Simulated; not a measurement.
# B2Ce4O8, r2SCAN: a self-consistent calculation at fixed positions

Program: an electronic-structure code (development build), plane waves with its own PAW datasets. The cell is a known structure type with other elements put in, at an estimated volume. It was generated, and needn't be a real material.

## Input

Lengths are in Å, energies in eV and positions fractional. Keys for the starting density, mixing and convergence are left out.

```yaml
crystal:
  lattice:
    - [0.0, 5.753578, 0.0]
    - [5.898499, -2.876789, 0.0]
    - [3.122326, 0.0, -6.505141]
  atoms:
    - { symbol: B, position: [0.174, 0.348, 0.773] }
    - { symbol: B, position: [0.826, 0.652, 0.227] }
    - { symbol: Ce, position: [0.515, 0.03, 0.763] }
    - { symbol: Ce, position: [0.485, 0.97, 0.237] }
    - { symbol: O, position: [0.336, 0.672, 0.623] }
    - { symbol: O, position: [0.664, 0.328, 0.377] }
    - { symbol: O, position: [0.084, 0.168, 0.649] }
    - { symbol: O, position: [0.916, 0.832, 0.351] }
    - { symbol: Ce, position: [0.848, 0.696, 0.731] }
    - { symbol: Ce, position: [0.152, 0.304, 0.269] }
    - { symbol: O, position: [0.38, 0.282, 0.926] }
    - { symbol: O, position: [0.098, 0.718, 0.074] }
    - { symbol: O, position: [0.62, 0.718, 0.074] }
    - { symbol: O, position: [0.902, 0.282, 0.926] }
kpoints:
  mp_grid: { grid: [4, 4, 3], shift: [0.0, 0.0, 0.0] }
magnetization:
  spin_polarized: false
scf:
  occupations: { method: fermi_dirac }
  lower_state_search: standard
hamiltonian:
  pseudopotentials: { kind: paw }
  xc: r2scan
basis:
  ecutwfc: 500
```

## Result

- Free energy: -31234.5596 eV per cell, -2231.0400 eV per atom (its zero depends on the PAW datasets)
- Energy extrapolated to zero smearing: -31234.1147 eV per cell
- Valence electrons: 102
- k-points at the start of the run: 17
- Spin: not polarised

Electrons near each atom are the smooth valence density's integral over a sphere (radii in Å: B 1.15, Ce 1.40, O 0.95). The spheres may overlap, only waves up to 11 Å⁻¹ are summed, and the values aren't ionic charges.

| Atom | Electrons |
|---|---|
| B 1 | 2.95 |
| B 2 | 2.95 |
| Ce 3 | 9.23 |
| Ce 4 | 9.23 |
| O 5 | 5.61 |
| O 6 | 5.61 |
| O 7 | 5.67 |
| O 8 | 5.67 |
| Ce 9 | 9.19 |
| Ce 10 | 9.19 |
| O 11 | 5.65 |
| O 12 | 5.65 |
| O 13 | 5.65 |
| O 14 | 5.65 |

Long-wave Fourier components of the smooth valence density, as its integral over the cell times exp(-iG·r), in electrons:

| h k l | d, Å | Re | Im |
|---|---|---|---|
| 0 0 1 | 6.505 | 5.55 | 0.00 |
| 0 1 1 | 5.425 | -0.34 | 0.00 |
| 0 1 0 | 5.318 | 4.46 | 0.00 |
| 1 0 0 | 5.061 | -0.13 | 0.00 |
| 1 -1 0 | 5.061 | -0.13 | 0.00 |
| 1 0 1 | 4.465 | -1.54 | 0.00 |
| 1 -1 -1 | 4.465 | -1.54 | 0.00 |
| 1 0 -1 | 3.647 | -4.54 | 0.00 |
| 1 -1 1 | 3.647 | -4.54 | 0.00 |
| 0 1 2 | 3.539 | 10.0 | 0.00 |
| 0 1 -1 | 3.450 | -5.04 | 0.00 |
| 0 0 2 | 3.253 | -13.7 | 0.00 |
| 1 1 1 | 3.229 | -5.54 | 0.00 |
| 1 -2 -1 | 3.229 | -5.54 | 0.00 |

This state isn't known to be the ground state.
